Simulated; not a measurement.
# Pb4Bi4Cl4O8F12Na2Tl4Ru2, r2SCAN: a self-consistent calculation at fixed positions

Program: an electronic-structure code (development build), plane waves with its own PAW datasets. The cell is a stack of two films. It was generated, and needn't be a real material.

## Input

Lengths are in Å, energies in eV and positions fractional. Keys for the starting density, mixing and convergence are left out.

```yaml
crystal:
  lattice:
    - [5.547385, 0.190525, 0.029296]
    - [0.189675, 5.778694, 0.385087]
    - [0.107144, 1.414694, 20.712953]
  atoms:
    - { symbol: Pb, position: [0.491527, 0.576679, 0.230326] }
    - { symbol: Pb, position: [0.014342, 0.624335, 0.493825] }
    - { symbol: Pb, position: [0.017011, 0.069816, 0.083351] }
    - { symbol: Pb, position: [0.444018, 0.08574, 0.350483] }
    - { symbol: Bi, position: [0.464877, 0.568163, 0.067909] }
    - { symbol: Bi, position: [0.976543, 0.595109, 0.349716] }
    - { symbol: Bi, position: [0.032898, 0.096012, 0.242386] }
    - { symbol: Bi, position: [0.490927, 0.080876, 0.502312] }
    - { symbol: Cl, position: [0.02228, 0.596197, 0.154849] }
    - { symbol: Cl, position: [0.506251, 0.590204, 0.448629] }
    - { symbol: Cl, position: [0.478126, 0.108064, 0.161436] }
    - { symbol: Cl, position: [0.952473, 0.154495, 0.43474] }
    - { symbol: O, position: [0.277704, 0.853133, 0.029234] }
    - { symbol: O, position: [0.729418, 0.870289, 0.287691] }
    - { symbol: O, position: [0.740991, 0.32532, 0.026513] }
    - { symbol: O, position: [0.225643, 0.339073, 0.300862] }
    - { symbol: O, position: [0.71986, 0.831663, 0.035548] }
    - { symbol: O, position: [0.266913, 0.842748, 0.289823] }
    - { symbol: O, position: [0.23686, 0.330713, 0.014921] }
    - { symbol: O, position: [0.718973, 0.334487, 0.29924] }
    - { symbol: F, position: [0.275173, 0.974932, 0.728684] }
    - { symbol: F, position: [0.757328, 0.490143, 0.920178] }
    - { symbol: F, position: [0.493997, 0.222888, 0.6153] }
    - { symbol: F, position: [0.953181, 0.694413, 0.83265] }
    - { symbol: F, position: [0.678667, 0.478687, 0.724359] }
    - { symbol: F, position: [0.223079, 0.965995, 0.934601] }
    - { symbol: F, position: [0.01753, 0.704934, 0.603212] }
    - { symbol: F, position: [0.492182, 0.215847, 0.817885] }
    - { symbol: F, position: [0.950081, 0.219251, 0.627994] }
    - { symbol: F, position: [0.494257, 0.689841, 0.838961] }
    - { symbol: F, position: [0.499576, 0.700016, 0.613762] }
    - { symbol: F, position: [0.93972, 0.271219, 0.820651] }
    - { symbol: Na, position: [0.7328, 0.452649, 0.616941] }
    - { symbol: Na, position: [0.213471, 0.984904, 0.831444] }
    - { symbol: Tl, position: [0.22177, 0.47922, 0.716822] }
    - { symbol: Tl, position: [0.709544, 0.974683, 0.947325] }
    - { symbol: Tl, position: [0.745476, 0.005083, 0.719159] }
    - { symbol: Tl, position: [0.260156, 0.445125, 0.933816] }
    - { symbol: Ru, position: [0.239242, 0.00749, 0.609317] }
    - { symbol: Ru, position: [0.724236, 0.480345, 0.826921] }
kpoints:
  mp_grid: { grid: [3, 3, 1], shift: [0.5, 0.5, 0.5] }
magnetization:
  spin_polarized: false
scf:
  occupations: { method: fermi_dirac }
  lower_state_search: "off"
hamiltonian:
  pseudopotentials: { kind: paw }
  xc: r2scan
basis:
  ecutwfc: 500
```

## Result

- Free energy: -176510.7380 eV per cell, -4412.7684 eV per atom (its zero depends on the PAW datasets)
- Energy extrapolated to zero smearing: -176510.4710 eV per cell
- Valence electrons: 378
- k-points at the start of the run: 5
- Spin: not polarised

Electrons near each atom are the smooth valence density's integral over a sphere (radii in Å: Pb 1.40, Bi 1.40, Cl 1.28, O 0.95, F 0.96, Na 1.40, Tl 1.40, Ru 1.40). The spheres may overlap, only waves up to 11 Å⁻¹ are summed, and the values aren't ionic charges.

| Atom | Electrons |
|---|---|
| Pb 1 | 11.93 |
| Pb 2 | 11.83 |
| Pb 3 | 11.93 |
| Pb 4 | 12.16 |
| Bi 5 | 12.91 |
| Bi 6 | 12.63 |
| Bi 7 | 12.74 |
| Bi 8 | 12.74 |
| Cl 9 | 6.24 |
| Cl 10 | 6.21 |
| Cl 11 | 6.24 |
| Cl 12 | 6.25 |
| O 13 | 5.65 |
| O 14 | 5.60 |
| O 15 | 5.52 |
| O 16 | 5.76 |
| O 17 | 5.72 |
| O 18 | 5.73 |
| O 19 | 5.85 |
| O 20 | 5.64 |
| F 21 | 6.69 |
| F 22 | 6.71 |
| F 23 | 6.79 |
| F 24 | 6.78 |
| F 25 | 6.71 |
| F 26 | 6.66 |
| F 27 | 6.70 |
| F 28 | 6.72 |
| F 29 | 6.81 |
| F 30 | 6.85 |
| F 31 | 6.73 |
| F 32 | 6.96 |
| Na 33 | 9.79 |
| Na 34 | 8.69 |
| Tl 35 | 11.15 |
| Tl 36 | 11.38 |
| Tl 37 | 11.18 |
| Tl 38 | 11.75 |
| Ru 39 | 15.02 |
| Ru 40 | 16.84 |

Long-wave Fourier components of the smooth valence density, as its integral over the cell times exp(-iG·r), in electrons:

| h k l | d, Å | Re | Im |
|---|---|---|---|
| 0 0 1 | 20.573 | 8.36 | 27.0 |
| 0 0 2 | 10.287 | -16.1 | 6.74 |
| 0 0 3 | 6.858 | 24.3 | 21.1 |
| 0 1 0 | 5.729 | -2.74 | -9.14 |
| 0 1 1 | 5.721 | -3.98 | -6.37 |
| 1 0 0 | 5.538 | -9.00 | -6.21 |
| 1 0 1 | 5.353 | -15.3 | -0.61 |
| 1 0 -1 | 5.343 | 7.05 | 9.70 |
| 0 1 -1 | 5.338 | -13.4 | 9.44 |
| 0 1 2 | 5.317 | 5.51 | -5.79 |
| 0 0 4 | 5.143 | -0.69 | -40.9 |
| 1 0 2 | 4.884 | -16.1 | -3.41 |
| 1 0 -2 | 4.869 | 9.25 | -8.44 |
| 0 1 -2 | 4.743 | 6.76 | 21.6 |

This state isn't known to be the ground state.
